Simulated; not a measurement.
# Te4SeLa2, a composed functional: a self-consistent calculation at fixed positions

Program: an electronic-structure code (development build), plane waves with its own PAW datasets. The cell is a crystal's, with a point defect. It was generated, and needn't be a real material.

## Input

Lengths are in Å, energies in eV and positions fractional. Keys for the starting density, mixing and convergence are left out.

```yaml
crystal:
  lattice:
    - [4.421061, -0.042639, -0.01329]
    - [2.336602, -12.914768, 0.139781]
    - [0.013327, 0.049661, -4.322063]
  atoms:
    - { symbol: Te, position: [0.938148, 0.150284, 0.705662] }
    - { symbol: Te, position: [0.068903, 0.852539, 0.215845] }
    - { symbol: Te, position: [0.562177, 0.876473, 0.763375] }
    - { symbol: Te, position: [0.458327, 0.129634, 0.250448] }
    - { symbol: Se, position: [0.369692, 0.410965, 0.764921] }
    - { symbol: La, position: [0.110174, 0.652242, 0.733721] }
    - { symbol: La, position: [0.759918, 0.358763, 0.266719] }
kpoints:
  mp_grid: { grid: [4, 2, 4], shift: [0.0, 0.0, 0.5] }
magnetization:
  spin_polarized: false
scf:
  occupations: { method: fermi_dirac }
  lower_state_search: "off"
hamiltonian:
  pseudopotentials: { kind: paw }
  xc: { exchange: r2scan, correlation: pbesol }
basis:
  ecutwfc: 500
```

## Result

- Free energy: -46056.8745 eV per cell, -6579.5535 eV per atom (its zero depends on the PAW datasets)
- Energy extrapolated to zero smearing: -46056.8243 eV per cell
- Valence electrons: 102
- k-points at the start of the run: 16
- Spin: not polarised

Electrons near each atom are the smooth valence density's integral over a sphere (radii in Å: Te 1.40, Se 1.40, La 1.40). The spheres may overlap, only waves up to 11 Å⁻¹ are summed, and the values aren't ionic charges.

| Atom | Electrons |
|---|---|
| Te 1 | 14.06 |
| Te 2 | 14.06 |
| Te 3 | 14.02 |
| Te 4 | 14.02 |
| Se 5 | 15.22 |
| La 6 | 8.07 |
| La 7 | 8.16 |

Long-wave Fourier components of the smooth valence density, as its integral over the cell times exp(-iG·r), in electrons:

| h k l | d, Å | Re | Im |
|---|---|---|---|
| 0 1 0 | 12.889 | 14.4 | -8.44 |
| 0 2 0 | 6.444 | -7.02 | 13.6 |
| 1 1 0 | 4.371 | 7.25 | 16.1 |
| 1 0 0 | 4.343 | -4.59 | -6.27 |
| 0 0 1 | 4.321 | 0.15 | 12.8 |
| 0 3 0 | 4.296 | -26.9 | -12.6 |
| 0 1 -1 | 4.126 | 1.02 | 15.2 |
| 0 1 1 | 4.069 | -0.92 | -5.84 |
| 1 2 0 | 3.962 | -10.4 | -15.1 |
| 1 -1 0 | 3.900 | -2.44 | -1.25 |
| 0 2 -1 | 3.628 | 3.82 | 1.77 |
| 0 2 1 | 3.552 | -1.77 | 11.9 |
| 1 3 0 | 3.389 | -8.24 | 8.84 |
| 1 -2 0 | 3.324 | -11.6 | 6.43 |

This state isn't known to be the ground state.
